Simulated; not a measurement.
# S4Fe2K2, r2SCAN +U: a self-consistent calculation at fixed positions

Program: an electronic-structure code (development build), plane waves with its own PAW datasets. The cell matches entry 1527168 of the Crystallography Open Database, at 0.971 times its volume per atom.

## Input

Lengths are in Å, energies in eV and positions fractional. Keys for the starting density, mixing and convergence are left out.

```yaml
crystal:
  lattice:
    - [3.49040171, 5.58464274, 0.0]
    - [3.49040171, -5.58464274, 0.0]
    - [2.04620716, 0.0, -4.93998287]
  atoms:
    - { symbol: S, position: [0.306, 0.084, 0.9] }
    - { symbol: S, position: [0.916, 0.694, 0.6] }
    - { symbol: S, position: [0.694, 0.916, 0.1] }
    - { symbol: S, position: [0.084, 0.306, 0.4] }
    - { symbol: Fe, position: [0.992, 0.008, 0.75] }
    - { symbol: Fe, position: [0.008, 0.992, 0.25] }
    - { symbol: K, position: [0.355, 0.645, 0.75] }
    - { symbol: K, position: [0.645, 0.355, 0.25] }
kpoints:
  mp_grid: { grid: [3, 3, 4], shift: [0.5, 0.5, 0.5] }
magnetization:
  spin_polarized: true
scf:
  occupations: { method: methfessel_paxton, width: 0.0584 }
hamiltonian:
  pseudopotentials: { kind: paw }
  xc: r2scan
  hubbard:
    projectors: all-electron-ortho-atomic
    sites: [{ species: Fe, l: d, u_eff: 5.52 }]
basis:
  ecutwfc: 500
```

## Result

- Free energy: -15682.6289 eV per cell, -1960.3286 eV per atom (its zero depends on the PAW datasets)
- Energy extrapolated to zero smearing: -15682.6289 eV per cell
- Valence electrons: 74
- k-points at the start of the run: 18 (the crystal's symmetry wasn't imposed)
- Spin: collinear
- Total spin moment of the cell: about 0.0 μB

Electrons near each atom are the smooth valence density's integral over a sphere (radii in Å: S 1.32, Fe 1.40, K 1.40). The spheres may overlap, only waves up to 11 Å⁻¹ are summed, and the values aren't ionic charges. The spin moments are the program's own, from other spheres that don't overlap.

| Atom | Electrons | Spin moment, μB |
|---|---|---|
| S 1 | 5.49 | -0.01 |
| S 2 | 5.49 | -0.01 |
| S 3 | 5.49 | 0.01 |
| S 4 | 5.49 | 0.01 |
| Fe 5 | 15.85 | 3.62 |
| Fe 6 | 15.85 | -3.62 |
| K 7 | 7.82 | 0.00 |
| K 8 | 7.82 | 0.00 |

Long-wave Fourier components of the smooth valence density, as its integral over the cell times exp(-iG·r), in electrons:

| h k l | d, Å | Re | Im |
|---|---|---|---|
| 0 1 0 | 5.585 | 24.3 | 0.00 |
| 1 0 0 | 5.585 | 24.3 | 0.00 |
| 1 -1 0 | 5.585 | 27.9 | 0.00 |
| 0 1 1 | 4.517 | -2.89 | 0.00 |
| 1 0 1 | 4.517 | 2.89 | 0.00 |
| 1 -1 1 | 3.700 | -5.64 | 0.00 |
| 1 -1 -1 | 3.700 | 5.64 | 0.00 |
| 1 1 0 | 3.225 | 25.0 | 0.00 |
| 1 -2 0 | 3.224 | 30.8 | 0.00 |
| 2 -1 0 | 3.224 | 30.8 | 0.00 |
| 0 1 -1 | 3.210 | 14.6 | 0.00 |
| 1 0 -1 | 3.210 | -14.6 | 0.00 |
| 1 -2 -1 | 2.973 | 4.53 | 0.00 |
| 2 -1 1 | 2.973 | -4.53 | 0.00 |

This state isn't known to be the ground state.
